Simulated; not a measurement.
# Os3Dy3Ga9, r2SCAN: a self-consistent calculation at fixed positions

Program: an electronic-structure code (development build), plane waves with its own PAW datasets. The cell is a known structure type with other elements put in, at an estimated volume. It was generated, and needn't be a real material.

## Input

Lengths are in Å, energies in eV and positions fractional. Keys for the starting density, mixing and convergence are left out.

```yaml
crystal:
  lattice:
    - [6.420107, 0.0, 0.0]
    - [0.0, 6.420107, 0.0]
    - [0.0, 0.0, 6.420107]
  atoms:
    - { symbol: Os, position: [0.0, 0.5, 0.5] }
    - { symbol: Os, position: [0.5, 0.0, 0.5] }
    - { symbol: Os, position: [0.5, 0.5, 0.0] }
    - { symbol: Dy, position: [0.5, 0.0, 0.0] }
    - { symbol: Dy, position: [0.0, 0.5, 0.0] }
    - { symbol: Dy, position: [0.0, 0.0, 0.5] }
    - { symbol: Ga, position: [0.0, 0.0, 0.0] }
    - { symbol: Ga, position: [0.29015, 0.29015, 0.29015] }
    - { symbol: Ga, position: [0.70985, 0.29015, 0.29015] }
    - { symbol: Ga, position: [0.70985, 0.70985, 0.29015] }
    - { symbol: Ga, position: [0.29015, 0.70985, 0.29015] }
    - { symbol: Ga, position: [0.29015, 0.70985, 0.70985] }
    - { symbol: Ga, position: [0.70985, 0.70985, 0.70985] }
    - { symbol: Ga, position: [0.70985, 0.29015, 0.70985] }
    - { symbol: Ga, position: [0.29015, 0.29015, 0.70985] }
kpoints:
  mp_grid: { grid: [3, 3, 3], shift: [0.5, 0.5, 0.5] }
magnetization:
  spin_polarized: false
scf:
  occupations: { method: fermi_dirac }
  lower_state_search: standard
hamiltonian:
  pseudopotentials: { kind: paw }
  xc: r2scan
basis:
  ecutwfc: 500
```

## Result

- Free energy: -100153.3903 eV per cell, -6676.8927 eV per atom (its zero depends on the PAW datasets)
- Energy extrapolated to zero smearing: -100152.9638 eV per cell
- Valence electrons: 225
- k-points at the start of the run: 14 (the crystal's symmetry wasn't imposed)
- Spin: not polarised

Electrons near each atom are the smooth valence density's integral over a sphere (radii in Å: Os 1.40, Dy 1.40, Ga 1.40). The spheres may overlap, only waves up to 11 Å⁻¹ are summed, and the values aren't ionic charges.

| Atom | Electrons |
|---|---|
| Os 1 | 14.91 |
| Os 2 | 14.91 |
| Os 3 | 14.91 |
| Dy 4 | 17.87 |
| Dy 5 | 17.87 |
| Dy 6 | 17.87 |
| Ga 7 | 11.88 |
| Ga 8 | 12.28 |
| Ga 9 | 12.28 |
| Ga 10 | 12.28 |
| Ga 11 | 12.28 |
| Ga 12 | 12.28 |
| Ga 13 | 12.28 |
| Ga 14 | 12.28 |
| Ga 15 | 12.28 |

Long-wave Fourier components of the smooth valence density, as its integral over the cell times exp(-iG·r), in electrons:

| h k l | d, Å | Re | Im |
|---|---|---|---|
| 0 0 1 | 6.420 | -8.14 | 0.00 |
| 0 1 0 | 6.420 | -8.14 | 0.00 |
| 1 0 0 | 6.420 | -8.14 | 0.00 |
| 0 1 1 | 4.540 | -12.1 | 0.00 |
| 0 1 -1 | 4.540 | -12.1 | 0.00 |
| 1 0 1 | 4.540 | -12.1 | 0.00 |
| 1 0 -1 | 4.540 | -12.1 | 0.00 |
| 1 1 0 | 4.540 | -12.1 | 0.00 |
| 1 -1 0 | 4.540 | -12.1 | 0.00 |
| 1 1 1 | 3.707 | -1.30 | 0.00 |
| 1 1 -1 | 3.707 | -1.31 | 0.00 |
| 1 -1 1 | 3.707 | -1.31 | 0.00 |
| 1 -1 -1 | 3.707 | -1.31 | 0.00 |
| 0 0 2 | 3.210 | 12.2 | 0.00 |

This state isn't known to be the ground state.
